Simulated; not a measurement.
# ReO6SrZn, LDA: a self-consistent calculation at fixed positions

Program: an electronic-structure code (development build), plane waves with its own PAW datasets. The cell is a crystal's, with a point defect. It was generated, and needn't be a real material.

## Input

Lengths are in Å, energies in eV and positions fractional. Keys for the starting density, mixing and convergence are left out.

```yaml
crystal:
  lattice:
    - [-0.037835, 5.622658, -0.160635]
    - [5.585959, -0.037835, 0.000776]
    - [2.773506, 2.90767, -3.976422]
  atoms:
    - { symbol: Re, position: [0.503613, 0.510888, 0.991963] }
    - { symbol: O, position: [0.265649, 0.261088, 0.468503] }
    - { symbol: O, position: [0.750066, 0.752205, 0.510696] }
    - { symbol: O, position: [0.236081, 0.287576, 0.002457] }
    - { symbol: O, position: [0.297552, 0.79177, 0.996224] }
    - { symbol: O, position: [0.75592, 0.708116, 0.009207] }
    - { symbol: O, position: [0.715329, 0.218688, 0.996252] }
    - { symbol: Sr, position: [0.265433, 0.756502, 0.494958] }
    - { symbol: Zn, position: [0.003063, 0.007079, 0.985998] }
kpoints:
  mp_grid: { grid: [4, 4, 5], shift: [0.0, 0.5, 0.0] }
magnetization:
  spin_polarized: false
scf:
  occupations: { method: fermi_dirac }
  lower_state_search: "off"
hamiltonian:
  pseudopotentials: { kind: paw }
  xc: lda
total_charge: 2
basis:
  ecutwfc: 420
```

## Result

- Free energy: -20640.3959 eV per cell, -2293.3773 eV per atom (its zero depends on the PAW datasets)
- Energy extrapolated to zero smearing: -20640.2081 eV per cell
- Valence electrons: 71
- k-points at the start of the run: 40
- Spin: not polarised

Electrons near each atom are the smooth valence density's integral over a sphere (radii in Å: Re 1.40, O 0.95, Sr 1.40, Zn 1.40). The spheres may overlap, only waves up to 11 Å⁻¹ are summed, and the values aren't ionic charges.

| Atom | Electrons |
|---|---|
| Re 1 | 14.51 |
| O 2 | 5.53 |
| O 3 | 5.51 |
| O 4 | 5.47 |
| O 5 | 5.43 |
| O 6 | 5.54 |
| O 7 | 5.43 |
| Sr 8 | 7.95 |
| Zn 9 | 11.55 |

Long-wave Fourier components of the smooth valence density, as its integral over the cell times exp(-iG·r), in electrons:

| h k l | d, Å | Re | Im |
|---|---|---|---|
| 1 0 1 | 4.685 | -3.34 | 7.15 |
| 0 1 1 | 4.539 | -2.12 | -5.98 |
| 0 1 0 | 4.537 | -1.17 | 6.80 |
| 1 0 0 | 4.433 | -4.06 | -6.25 |
| 1 -1 0 | 3.987 | 22.7 | 1.15 |
| 1 1 1 | 3.933 | 22.1 | -0.24 |
| 0 0 1 | 3.892 | 23.1 | 0.33 |
| 1 -1 1 | 2.844 | 11.1 | 0.75 |
| 1 1 2 | 2.825 | 10.6 | 0.40 |
| 2 0 1 | 2.808 | 12.5 | -0.22 |
| 0 2 1 | 2.793 | 13.1 | -0.65 |
| 1 -1 -1 | 2.729 | 10.8 | 0.31 |
| 1 1 0 | 2.712 | 10.1 | -1.79 |
| 2 -1 1 | 2.437 | 5.23 | -3.20 |

This state isn't known to be the ground state.
